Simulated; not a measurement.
# SrO6PSe, a composed functional: a self-consistent calculation at fixed positions

Program: an electronic-structure code (development build), plane waves with its own PAW datasets. The cell is a known structure type with other elements put in, at an estimated volume. It was generated, and needn't be a real material.

## Input

Lengths are in Å, energies in eV and positions fractional. Keys for the starting density, mixing and convergence are left out.

```yaml
crystal:
  lattice:
    - [2.452328, 4.247556, 0.0]
    - [-2.452328, 4.247556, 0.0]
    - [0.0, 0.0, 5.232183]
  atoms:
    - { symbol: Sr, position: [0.0, 0.0, 0.0] }
    - { symbol: O, position: [0.38, 0.625, 0.3111] }
    - { symbol: O, position: [0.995, 0.38, 0.3111] }
    - { symbol: O, position: [0.625, 0.995, 0.3111] }
    - { symbol: O, position: [0.995, 0.625, 0.6889] }
    - { symbol: O, position: [0.625, 0.38, 0.6889] }
    - { symbol: O, position: [0.38, 0.995, 0.6889] }
    - { symbol: P, position: [0.6667, 0.6666, 0.5] }
    - { symbol: Se, position: [0.3333, 0.3334, 0.5] }
kpoints:
  mp_grid: { grid: [3, 3, 2], shift: [0, 0, 0] }
magnetization:
  spin_polarized: false
scf:
  occupations: { method: fermi_dirac }
hamiltonian:
  pseudopotentials: { kind: paw }
  xc:
    exchange: pbe
    correlation: pbe
    exx: { coeff: 0.307, omega: 0.269 }
basis:
  ecutwfc: 420
```

## Result

The hybrid ran on the mesh above. Its free energy and density were then corrected to a 4×4×4 mesh, by adding the change that a PBE run showed between the two meshes.

- Free energy: -13175.3623 eV per cell, -1463.9291 eV per atom (its zero depends on the PAW datasets)
- Valence electrons: 67
- k-points at the start of the run: 8
- Spin: not polarised

Electrons near each atom are the smooth valence density's integral over a sphere (radii in Å: Sr 1.40, O 0.95, P 1.39, Se 1.40). The spheres may overlap, only waves up to 11 Å⁻¹ are summed, and the values aren't ionic charges.

| Atom | Electrons |
|---|---|
| Sr 1 | 8.08 |
| O 2 | 5.82 |
| O 3 | 5.82 |
| O 4 | 5.82 |
| O 5 | 5.82 |
| O 6 | 5.82 |
| O 7 | 5.82 |
| P 8 | 6.79 |
| Se 9 | 17.01 |

Long-wave Fourier components of the smooth valence density, as its integral over the cell times exp(-iG·r), in electrons:

| h k l | d, Å | Re | Im |
|---|---|---|---|
| 0 0 1 | 5.232 | -21.7 | 0.00 |
| 0 1 0 | 4.248 | -5.65 | -7.99 |
| 1 0 0 | 4.248 | -5.64 | -7.99 |
| 1 1 0 | 4.248 | -5.64 | 7.99 |
| 0 1 1 | 3.298 | 13.1 | 7.93 |
| 0 1 -1 | 3.298 | 13.1 | 7.93 |
| 1 1 1 | 3.298 | 13.1 | -7.93 |
| 1 1 -1 | 3.298 | 13.1 | -7.93 |
| 1 0 1 | 3.298 | 13.1 | 7.93 |
| 1 0 -1 | 3.298 | 13.1 | 7.93 |
| 0 0 2 | 2.616 | -2.98 | 0.00 |
| 1 2 0 | 2.452 | 2.73 | -0.01 |
| 1 -1 0 | 2.452 | 2.73 | 0.01 |
| 2 1 0 | 2.452 | 2.73 | 0.00 |

This state isn't known to be the ground state.
